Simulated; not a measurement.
# Pd4F, PBE0: a self-consistent calculation at fixed positions

Program: an electronic-structure code (development build), plane waves with its own PAW datasets. The cell is a known structure type with other elements put in, at an estimated volume. It was generated, and needn't be a real material.

## Input

Lengths are in Å, energies in eV and positions fractional. Keys for the starting density, mixing and convergence are left out.

```yaml
crystal:
  lattice:
    - [0.0, 0.0, 3.64447243]
    - [2.92287021, -2.92287021, 1.82223622]
    - [2.92287021, 2.92287021, -1.82223622]
  atoms:
    - { symbol: Pd, position: [0.4, 0.8, 0.6], spin: 1.0 }
    - { symbol: Pd, position: [0.2, 0.4, 0.8], spin: 1.0 }
    - { symbol: Pd, position: [0.6, 0.2, 0.4], spin: 1.0 }
    - { symbol: Pd, position: [0.8, 0.6, 0.2], spin: 1.0 }
    - { symbol: F, position: [0.0, 0.0, 0.0] }
kpoints:
  mp_grid: { grid: [6, 4, 4], shift: [0, 0, 0] }
magnetization:
  spin_polarized: true
scf:
  occupations: { method: fermi_dirac }
hamiltonian:
  pseudopotentials: { kind: paw }
  xc: pbe0
basis:
  ecutwfc: 420
```

## Result

- Free energy: -28702.8553 eV per cell, -5740.5711 eV per atom (its zero depends on the PAW datasets)
- Energy extrapolated to zero smearing: -28702.8469 eV per cell
- Valence electrons: 79
- k-points at the start of the run: 52
- Spin: collinear
- Total spin moment of the cell: about 2.3 μB

Electrons near each atom are the smooth valence density's integral over a sphere (radii in Å: Pd 1.40, F 0.96). The spheres may overlap, only waves up to 11 Å⁻¹ are summed, and the values aren't ionic charges. The spin moments are the program's own, from other spheres that don't overlap.

| Atom | Electrons | Spin moment, μB |
|---|---|---|
| Pd 1 | 17.56 | 0.59 |
| Pd 2 | 17.56 | 0.59 |
| Pd 3 | 17.56 | 0.59 |
| Pd 4 | 17.56 | 0.59 |
| F 5 | 6.68 | 0.02 |

Long-wave Fourier components of the smooth valence density, as its integral over the cell times exp(-iG·r), in electrons:

| h k l | d, Å | Re | Im |
|---|---|---|---|
| 0 0 1 | 4.134 | -8.03 | 0.00 |
| 0 1 0 | 4.134 | -8.03 | 0.00 |
| 1 0 0 | 3.093 | -6.36 | 0.00 |
| 1 0 -1 | 3.093 | -6.36 | 0.00 |
| 1 1 0 | 3.093 | -6.36 | 0.00 |
| 1 1 -1 | 3.093 | -6.36 | 0.00 |
| 0 1 1 | 2.923 | -5.95 | 0.00 |
| 0 1 -1 | 2.923 | -5.94 | 0.00 |
| 1 0 1 | 2.124 | 36.7 | 0.00 |
| 1 -1 0 | 2.124 | -3.83 | 0.00 |
| 1 1 1 | 2.124 | -3.82 | 0.00 |
| 1 -1 -1 | 2.124 | 36.7 | 0.00 |
| 1 0 -2 | 2.124 | -3.83 | 0.00 |
| 1 1 -2 | 2.124 | 36.7 | 0.00 |

This state isn't known to be the ground state.
